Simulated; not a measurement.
# SLu, a composed functional: a self-consistent calculation at fixed positions

Program: an electronic-structure code (development build), plane waves with its own PAW datasets. The cell is a known structure type with other elements put in, then strained and with its atoms displaced. It was generated, and needn't be a real material.

## Input

Lengths are in Å, energies in eV and positions fractional. Keys for the starting density, mixing and convergence are left out.

```yaml
crystal:
  lattice:
    - [-0.016476, 2.595797, 2.61022]
    - [2.708797, -0.086362, 2.680106]
    - [2.707938, 2.664825, -0.085503]
  atoms:
    - { symbol: S, position: [0.485452, 0.507341, 0.518649] }
    - { symbol: Lu, position: [0.000647, 0.017982, 0.996028] }
kpoints:
  mp_grid: { grid: [6, 6, 6], shift: [0.0, 0.5, 0.5] }
magnetization:
  spin_polarized: false
scf:
  occupations: { method: fermi_dirac, width: 0.067 }
  lower_state_search: "off"
hamiltonian:
  pseudopotentials: { kind: paw }
  xc: { exchange: { pbe: 0.8, slater: 0.2 }, correlation: pbe }
basis:
  ecutwfc: 420
```

## Result

- Free energy: -15563.8895 eV per cell, -7781.9448 eV per atom (its zero depends on the PAW datasets)
- Energy extrapolated to zero smearing: -15563.8839 eV per cell
- Valence electrons: 31
- k-points at the start of the run: 108
- Spin: not polarised

Electrons near each atom are the smooth valence density's integral over a sphere (radii in Å: S 1.32, Lu 1.40). The spheres may overlap, only waves up to 11 Å⁻¹ are summed, and the values aren't ionic charges.

| Atom | Electrons |
|---|---|
| S 1 | 5.55 |
| Lu 2 | 23.02 |

Long-wave Fourier components of the smooth valence density, as the integral over the cell of the density times exp(-iG·r), in electrons:

| h k l | d, Å | Re | Im |
|---|---|---|---|
| 0 1 0 | 3.170 | 14.7 | -1.87 |
| 0 0 1 | 3.168 | 14.9 | 0.80 |
| 1 0 0 | 3.060 | 14.7 | -0.33 |
| 1 1 1 | 3.035 | 14.5 | -1.40 |
| 0 1 1 | 2.716 | 18.2 | -1.77 |
| 1 1 0 | 2.684 | 18.0 | -1.78 |
| 1 0 1 | 2.670 | 18.0 | 0.28 |
| 0 1 -1 | 1.950 | 12.8 | -1.62 |
| 1 0 -1 | 1.915 | 12.6 | -0.20 |
| 1 -1 0 | 1.911 | 12.5 | 1.39 |
| 1 2 1 | 1.904 | 12.3 | -2.49 |
| 1 1 2 | 1.898 | 12.4 | -0.92 |
| 2 1 1 | 1.841 | 11.9 | -1.08 |
| 1 1 -1 | 1.648 | 9.69 | -1.42 |

This state isn't known to be the ground state.
